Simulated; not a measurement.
# Zn2Pr2, PBE: a self-consistent calculation at fixed positions

Program: an electronic-structure code (development build), plane waves with its own PAW datasets. The cell matches entry 1538771 of the Crystallography Open Database, at 0.983 times its volume per atom.

## Input

Lengths are in Å, energies in eV and positions fractional. Keys for the starting density, mixing and convergence are left out.

```yaml
crystal:
  lattice:
    - [7.32655452, 0.0, 0.0]
    - [0.0, 3.66327726, 0.0]
    - [0.0, 0.0, 3.66327726]
  atoms:
    - { symbol: Zn, position: [0.25, 0.5, 0.5], spin: 0.0 }
    - { symbol: Zn, position: [0.75, 0.5, 0.5], spin: 0.0 }
    - { symbol: Pr, position: [0.0, 0.0, 0.0], spin: 2.0 }
    - { symbol: Pr, position: [0.5, 0.0, 0.0], spin: 2.0 }
kpoints:
  mp_grid: { grid: [3, 5, 5], shift: [0.5, 0.0, 0.0] }
magnetization:
  spin_polarized: true
scf:
  occupations: { method: fermi_dirac }
hamiltonian:
  pseudopotentials: { kind: paw }
  xc: pbe
basis:
  ecutwfc: 420
```

## Result

- Free energy: -20508.3849 eV per cell, -5127.0962 eV per atom (its zero depends on the PAW datasets)
- Energy extrapolated to zero smearing: -20508.1665 eV per cell
- Valence electrons: 50
- k-points at the start of the run: 38 (the crystal's symmetry wasn't imposed)
- Spin: collinear
- Total spin moment of the cell: about 5.2 μB

Electrons near each atom are the smooth valence density's integral over a sphere (radii in Å: Zn 1.40, Pr 1.40). The spheres may overlap, only waves up to 11 Å⁻¹ are summed, and the values aren't ionic charges. The spin moments are the program's own, from other spheres that don't overlap.

| Atom | Electrons | Spin moment, μB |
|---|---|---|
| Zn 1 | 11.26 | 0.05 |
| Zn 2 | 11.26 | 0.05 |
| Pr 3 | 10.44 | 2.28 |
| Pr 4 | 10.44 | 2.28 |

Long-wave Fourier components of the smooth valence density, as its integral over the cell times exp(-iG·r), in electrons:

| h k l | d, Å | Re | Im |
|---|---|---|---|
| 0 0 1 | 3.663 | -4.40 | 0.00 |
| 0 1 0 | 3.663 | -4.40 | 0.00 |
| 2 0 0 | 3.663 | -4.36 | 0.00 |
| 0 1 1 | 2.590 | 24.3 | 0.00 |
| 0 1 -1 | 2.590 | 24.3 | 0.00 |
| 2 0 1 | 2.590 | 24.3 | 0.00 |
| 2 0 -1 | 2.590 | 24.3 | 0.00 |
| 2 1 0 | 2.590 | 24.3 | 0.00 |
| 2 -1 0 | 2.590 | 24.3 | 0.00 |
| 2 1 1 | 2.115 | -7.28 | 0.00 |
| 2 1 -1 | 2.115 | -7.28 | 0.00 |
| 2 -1 1 | 2.115 | -7.28 | 0.00 |
| 2 -1 -1 | 2.115 | -7.28 | 0.00 |
| 0 0 2 | 1.832 | 15.4 | 0.00 |

This state isn't known to be the ground state. An open f shell has many self-consistent states, and a run often ends in a higher one.
